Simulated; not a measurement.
# MoO3La, LDA +U: a self-consistent calculation at fixed positions

Program: an electronic-structure code (development build), plane waves with its own PAW datasets. The cell is a known structure type with other elements put in, at an estimated volume. It was generated, and needn't be a real material.

## Input

Lengths are in Å, energies in eV and positions fractional. Keys for the starting density, mixing and convergence are left out.

```yaml
crystal:
  lattice:
    - [4.22151077, 0.0, 0.0]
    - [0.0, 4.22151077, 0.0]
    - [0.0, 0.0, 4.22151077]
  atoms:
    - { symbol: Mo, position: [0.0, 0.0, 0.0], spin: 3.0 }
    - { symbol: O, position: [0.5, 0.0, 0.0] }
    - { symbol: O, position: [0.0, 0.5, 0.0] }
    - { symbol: O, position: [0.0, 0.0, 0.5] }
    - { symbol: La, position: [0.5, 0.5, 0.5] }
kpoints:
  mp_grid: { grid: [4, 4, 4], shift: [0.0, 0.0, 0.0] }
magnetization:
  spin_polarized: true
scf:
  occupations: { method: fermi_dirac }
hamiltonian:
  pseudopotentials: { kind: paw }
  xc: lda
  hubbard:
    projectors: all-electron-ortho-atomic
    sites: [{ species: Mo, l: d, u_eff: 2.22 }]
basis:
  ecutwfc: 420
```

## Result

- Free energy: -12586.0368 eV per cell, -2517.2074 eV per atom (its zero depends on the PAW datasets)
- Energy extrapolated to zero smearing: -12586.0050 eV per cell
- Valence electrons: 43
- k-points at the start of the run: 10
- Spin: collinear
- Total spin moment of the cell: about 2.7 μB

Electrons near each atom are the smooth valence density's integral over a sphere (radii in Å: Mo 1.40, O 0.95, La 1.40). The spheres may overlap, only waves up to 11 Å⁻¹ are summed, and the values aren't ionic charges. The spin moments are the program's own, from other spheres that don't overlap.

| Atom | Electrons | Spin moment, μB |
|---|---|---|
| Mo 1 | 12.77 | 1.42 |
| O 2 | 5.62 | 0.07 |
| O 3 | 5.62 | 0.07 |
| O 4 | 5.62 | 0.07 |
| La 5 | 7.99 | 0.08 |

Eigenvalues of the Hubbard occupation matrices (spin up; spin down):

- Mo 1 4d: 0.31 0.31 0.91 0.91 0.91; 0.19 0.19 0.19 0.28 0.28

Long-wave Fourier components of the smooth valence density, as its integral over the cell times exp(-iG·r), in electrons:

| h k l | d, Å | Re | Im |
|---|---|---|---|
| 0 0 1 | 4.221 | 9.07 | 0.00 |
| 0 1 0 | 4.221 | 9.07 | 0.00 |
| 1 0 0 | 4.221 | 9.07 | 0.00 |
| 0 1 1 | 2.985 | 7.06 | 0.00 |
| 0 1 -1 | 2.985 | 7.06 | 0.00 |
| 1 0 1 | 2.985 | 7.06 | 0.00 |
| 1 0 -1 | 2.985 | 7.06 | 0.00 |
| 1 1 0 | 2.985 | 7.06 | 0.00 |
| 1 -1 0 | 2.985 | 7.06 | 0.00 |
| 1 1 1 | 2.437 | -8.01 | 0.00 |
| 1 1 -1 | 2.437 | -8.01 | 0.00 |
| 1 -1 1 | 2.437 | -8.01 | 0.00 |
| 1 -1 -1 | 2.437 | -8.01 | 0.00 |
| 0 0 2 | 2.111 | 16.2 | 0.00 |

This state isn't known to be the ground state.
